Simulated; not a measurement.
# Er2S4Na2Nd2O2Cl2, a composed functional: a self-consistent calculation at fixed positions

Program: an electronic-structure code (development build), plane waves with its own PAW datasets. The cell is a stack of two films. It was generated, and needn't be a real material.

## Input

Lengths are in Å, energies in eV and positions fractional. Keys for the starting density, mixing and convergence are left out.

```yaml
crystal:
  lattice:
    - [6.768961, -0.005294, -0.004052]
    - [0.00306, -3.916992, -0.002993]
    - [-0.00644, 0.008235, 10.758822]
  atoms:
    - { symbol: Er, position: [0.985046, 0.934396, 0.231926] }
    - { symbol: Er, position: [0.866384, 0.486988, 0.511468] }
    - { symbol: S, position: [0.869774, 0.446977, 0.084279] }
    - { symbol: S, position: [0.703904, 0.936788, 0.363546] }
    - { symbol: S, position: [0.326143, 0.957385, 0.079159] }
    - { symbol: S, position: [0.16029, 0.413408, 0.379558] }
    - { symbol: Na, position: [0.526859, 0.429015, 0.22917] }
    - { symbol: Na, position: [0.366914, 0.964022, 0.508694] }
    - { symbol: Nd, position: [0.991553, 0.370745, 0.875002] }
    - { symbol: Nd, position: [0.627935, 0.875923, 0.705083] }
    - { symbol: O, position: [0.808318, 0.86365, 0.89735] }
    - { symbol: O, position: [0.840211, 0.357548, 0.685006] }
    - { symbol: Cl, position: [0.445703, 0.376521, 0.879166] }
    - { symbol: Cl, position: [0.169695, 0.91137, 0.710644] }
kpoints:
  mp_grid: { grid: [3, 5, 2], shift: [0.5, 0.0, 0.5] }
magnetization:
  spin_polarized: false
scf:
  occupations: { method: fermi_dirac }
  lower_state_search: "off"
hamiltonian:
  pseudopotentials: { kind: paw }
  xc: { exchange: { pbe: 0.48, slater: 0.52 }, correlation: vwn5 }
basis:
  ecutwfc: 420
```

## Result

- Free energy: -48372.9884 eV per cell, -3455.2135 eV per atom (its zero depends on the PAW datasets)
- Energy extrapolated to zero smearing: -48371.9208 eV per cell
- Valence electrons: 140
- k-points at the start of the run: 15
- Spin: not polarised

Electrons near each atom are the smooth valence density's integral over a sphere (radii in Å: Er 1.40, S 1.32, Na 1.40, Nd 1.40, O 0.95, Cl 1.28). The spheres may overlap, only waves up to 11 Å⁻¹ are summed, and the values aren't ionic charges.

| Atom | Electrons |
|---|---|
| Er 1 | 20.18 |
| Er 2 | 20.50 |
| S 3 | 5.49 |
| S 4 | 5.54 |
| S 5 | 5.09 |
| S 6 | 5.47 |
| Na 7 | 8.36 |
| Na 8 | 8.43 |
| Nd 9 | 11.67 |
| Nd 10 | 11.60 |
| O 11 | 5.57 |
| O 12 | 5.78 |
| Cl 13 | 6.19 |
| Cl 14 | 6.28 |

Long-wave Fourier components of the smooth valence density, as its integral over the cell times exp(-iG·r), in electrons:

| h k l | d, Å | Re | Im |
|---|---|---|---|
| 0 0 1 | 10.759 | -12.8 | 0.24 |
| 1 0 0 | 6.769 | 27.6 | 23.4 |
| 1 0 -1 | 5.732 | 5.49 | 0.15 |
| 1 0 1 | 5.726 | -7.28 | -16.7 |
| 0 0 2 | 5.379 | -10.9 | 0.78 |
| 1 0 -2 | 4.214 | -3.12 | -3.61 |
| 1 0 2 | 4.209 | 1.24 | 3.24 |
| 0 1 0 | 3.917 | 0.40 | 1.95 |
| 0 1 -1 | 3.683 | 2.50 | 3.66 |
| 0 1 1 | 3.679 | 8.30 | -11.1 |
| 0 0 3 | 3.586 | -22.1 | 18.1 |
| 1 1 0 | 3.393 | -7.28 | -15.5 |
| 1 -1 0 | 3.388 | -3.42 | -13.0 |
| 2 0 0 | 3.385 | 15.8 | 24.2 |

This state isn't known to be the ground state.
